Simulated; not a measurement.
# La3Bi3Ca3, r2SCAN: a self-consistent calculation at fixed positions

Program: an electronic-structure code (development build), plane waves with its own PAW datasets. The cell is a known structure type with other elements put in, at an estimated volume. It was generated, and needn't be a real material.

## Input

Lengths are in Å, energies in eV and positions fractional. Keys for the starting density, mixing and convergence are left out.

```yaml
crystal:
  lattice:
    - [4.255561, 7.370844, 0.0]
    - [-4.255561, 7.370844, 0.0]
    - [0.0, 0.0, 5.043665]
  atoms:
    - { symbol: La, position: [0.4195, 0.5805, 0.0] }
    - { symbol: La, position: [0.5805, 0.0, 0.0] }
    - { symbol: La, position: [0.0, 0.4195, 0.0] }
    - { symbol: Bi, position: [0.0, 0.0, 0.0] }
    - { symbol: Ca, position: [0.241, 0.0, 0.5] }
    - { symbol: Ca, position: [0.0, 0.759, 0.5] }
    - { symbol: Ca, position: [0.759, 0.241, 0.5] }
    - { symbol: Bi, position: [0.6667, 0.6666, 0.5] }
    - { symbol: Bi, position: [0.3333, 0.3334, 0.5] }
kpoints:
  mp_grid: { grid: [3, 3, 4], shift: [0.0, 0.0, 0.5] }
magnetization:
  spin_polarized: false
scf:
  occupations: { method: fermi_dirac }
  lower_state_search: "off"
hamiltonian:
  pseudopotentials: { kind: paw }
  xc: r2scan
basis:
  ecutwfc: 500
```

## Result

- Free energy: -61499.2066 eV per cell, -6833.2452 eV per atom (its zero depends on the PAW datasets)
- Energy extrapolated to zero smearing: -61499.0149 eV per cell
- Valence electrons: 108
- k-points at the start of the run: 8
- Spin: not polarised

Electrons near each atom are the smooth valence density's integral over a sphere (radii in Å: La 1.40, Bi 1.40, Ca 1.40). The spheres may overlap, only waves up to 11 Å⁻¹ are summed, and the values aren't ionic charges.

| Atom | Electrons |
|---|---|
| La 1 | 8.12 |
| La 2 | 8.12 |
| La 3 | 8.12 |
| Bi 4 | 13.00 |
| Ca 5 | 8.43 |
| Ca 6 | 8.43 |
| Ca 7 | 8.43 |
| Bi 8 | 12.97 |
| Bi 9 | 12.97 |

Long-wave Fourier components of the smooth valence density, as its integral over the cell times exp(-iG·r), in electrons:

| h k l | d, Å | Re | Im |
|---|---|---|---|
| 0 1 0 | 7.371 | 3.01 | 0.00 |
| 1 0 0 | 7.371 | 3.02 | 0.00 |
| 1 1 0 | 7.371 | 3.02 | 0.00 |
| 0 0 1 | 5.044 | -13.1 | 0.00 |
| 1 -1 0 | 4.256 | 18.3 | -1.91 |
| 1 2 0 | 4.256 | 18.3 | -1.91 |
| 2 1 0 | 4.256 | 18.3 | 1.91 |
| 0 1 1 | 4.162 | 8.81 | 0.00 |
| 0 1 -1 | 4.162 | 8.81 | 0.00 |
| 1 0 1 | 4.162 | 8.79 | 0.00 |
| 1 0 -1 | 4.162 | 8.79 | 0.00 |
| 1 1 1 | 4.162 | 8.79 | 0.00 |
| 1 1 -1 | 4.162 | 8.79 | 0.00 |
| 0 2 0 | 3.685 | 4.47 | 0.00 |

This state isn't known to be the ground state.
